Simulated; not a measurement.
# W2Al2B2, r2SCAN: a self-consistent calculation at fixed positions

Program: an electronic-structure code (development build), plane waves with its own PAW datasets. The cell is a slab in vacuum. It was generated, and needn't be a real material.

## Input

Lengths are in Å, energies in eV and positions fractional. Keys for the starting density, mixing and convergence are left out.

```yaml
crystal:
  lattice:
    - [3.081719, 0.0, 0.0]
    - [-0.006636, 3.186451, 0.0]
    - [0.0, 0.0, 22.3758639]
  atoms:
    - { symbol: W, position: [0.780506, 0.408597, 0.6201264], spin: 1.0 }
    - { symbol: W, position: [0.25802, 0.292073, 0.50183753], spin: 1.0 }
    - { symbol: Al, position: [0.231202, 0.423119, 0.3798736] }
    - { symbol: Al, position: [0.773851, 0.808673, 0.44348683] }
    - { symbol: B, position: [0.28091, 0.841295, 0.59061753] }
    - { symbol: B, position: [0.765597, 0.897543, 0.53827621] }
kpoints:
  mp_grid: { grid: [6, 6, 1], shift: [0.5, 0.5, 0.0] }
magnetization:
  spin_polarized: true
scf:
  occupations: { method: fermi_dirac }
hamiltonian:
  pseudopotentials: { kind: paw }
  xc: r2scan
efield:
  axis: 3
  dipole_correction: true
basis:
  ecutwfc: 500
```

## Result

- Free energy: -22184.9801 eV per cell, -3697.4967 eV per atom (its zero depends on the PAW datasets)
- Energy extrapolated to zero smearing: -22184.9192 eV per cell
- Valence electrons: 40
- k-points at the start of the run: 18
- Spin: collinear
- Total spin moment of the cell: about 0.5 μB

Electrons near each atom are the smooth valence density's integral over a sphere (radii in Å: W 1.40, Al 1.40, B 1.15). The spheres may overlap, only waves up to 11 Å⁻¹ are summed, and the values aren't ionic charges. The spin moments are the program's own, from other spheres that don't overlap.

| Atom | Electrons | Spin moment, μB |
|---|---|---|
| W 1 | 12.48 | 0.18 |
| W 2 | 12.93 | 0.02 |
| Al 3 | 2.11 | 0.01 |
| Al 4 | 2.93 | 0.00 |
| B 5 | 3.17 | 0.00 |
| B 6 | 3.33 | 0.00 |

Long-wave Fourier components of the smooth valence density, as its integral over the cell times exp(-iG·r), in electrons:

| h k l | d, Å | Re | Im |
|---|---|---|---|
| 0 0 1 | 22.376 | -34.1 | 8.91 |
| 0 0 2 | 11.188 | 20.0 | -13.0 |
| 0 0 3 | 7.459 | -5.83 | 10.5 |
| 0 0 4 | 5.594 | -1.63 | -3.57 |
| 0 0 5 | 4.475 | 0.81 | -3.56 |
| 0 0 6 | 3.729 | 4.97 | 7.06 |
| 0 0 7 | 3.197 | -10.7 | -5.74 |
| 0 1 0 | 3.187 | -6.79 | -9.21 |
| 0 1 1 | 3.155 | 7.10 | 4.85 |
| 0 1 -1 | 3.155 | 3.04 | 11.7 |
| 1 0 0 | 3.082 | 1.08 | -0.22 |
| 0 1 2 | 3.065 | -3.80 | -1.32 |
| 0 1 -2 | 3.065 | 1.79 | -10.7 |
| 1 0 1 | 3.053 | -5.17 | 2.61 |

This state isn't known to be the ground state.
